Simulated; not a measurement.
# N2OsTiI2, a composed functional: a self-consistent calculation at fixed positions

Program: an electronic-structure code (development build), plane waves with its own PAW datasets. The cell is a crystal's, with a point defect. It was generated, and needn't be a real material.

## Input

Lengths are in Å, energies in eV and positions fractional. Keys for the starting density, mixing and convergence are left out.

```yaml
crystal:
  lattice:
    - [3.980531, -0.16754, -0.031473]
    - [-0.14943, 3.520332, 0.007228]
    - [-0.071515, 0.018414, 9.061562]
  atoms:
    - { symbol: "N", position: [0.011427, 0.950779, 0.965845], spin: 0.0 }
    - { symbol: "N", position: [0.499028, 0.501468, 0.027055], spin: 0.0 }
    - { symbol: Os, position: [0.999987, 0.448716, 0.090631], spin: 2.0 }
    - { symbol: Ti, position: [0.507572, 0.983074, 0.922399], spin: 1.0 }
    - { symbol: I, position: [0.026802, 0.009253, 0.309129], spin: 0.0 }
    - { symbol: I, position: [0.496794, 0.471148, 0.688603], spin: 0.0 }
kpoints:
  mp_grid: { grid: [3, 3, 1], shift: [0, 0, 0] }
magnetization:
  spin_polarized: true
scf:
  occupations: { method: fermi_dirac }
hamiltonian:
  pseudopotentials: { kind: paw }
  xc:
    exchange: pbe
    correlation: pbe
    exx: { coeff: 0.406, omega: 0.295 }
total_charge: -2
basis:
  ecutwfc: 420
```

## Result

The hybrid ran on the mesh above. Its free energy and density were then corrected to a 5×5×2 mesh, by adding the change that a PBE run showed between the two meshes.

- Free energy: -29674.2316 eV per cell, -4945.7053 eV per atom (its zero depends on the PAW datasets)
- Valence electrons: 74
- k-points at the start of the run: 5
- Spin: collinear, with every site's spin moment under 0.01 μB

Electrons near each atom are the smooth valence density's integral over a sphere (radii in Å: N 1.02, Os 1.40, Ti 1.40, I 1.40). The spheres may overlap, only waves up to 11 Å⁻¹ are summed, and the values aren't ionic charges.

| Atom | Electrons |
|---|---|
| N 1 | 5.11 |
| N 2 | 5.14 |
| Os 3 | 15.45 |
| Ti 4 | 11.70 |
| I 5 | 15.45 |
| I 6 | 15.40 |

Long-wave Fourier components of the smooth valence density, as its integral over the cell times exp(-iG·r), in electrons:

| h k l | d, Å | Re | Im |
|---|---|---|---|
| 0 0 1 | 9.061 | 20.3 | -2.78 |
| 0 0 2 | 4.530 | -0.92 | -3.33 |
| 1 0 0 | 3.970 | 2.53 | -2.20 |
| 1 0 -1 | 3.657 | 3.69 | 30.7 |
| 1 0 1 | 3.615 | 0.24 | -28.7 |
| 0 1 0 | 3.511 | -2.03 | -4.05 |
| 0 1 1 | 3.277 | -2.47 | -9.84 |
| 0 1 -1 | 3.270 | -0.20 | 10.1 |
| 0 0 3 | 3.020 | 23.9 | -0.98 |
| 1 0 -2 | 3.009 | -1.34 | -0.94 |
| 1 0 2 | 2.963 | 0.34 | 3.61 |
| 0 1 2 | 2.779 | -4.34 | 30.1 |
| 0 1 -2 | 2.771 | 4.30 | -26.3 |
| 1 -1 0 | 2.747 | 10.3 | 0.03 |

This state isn't known to be the ground state.
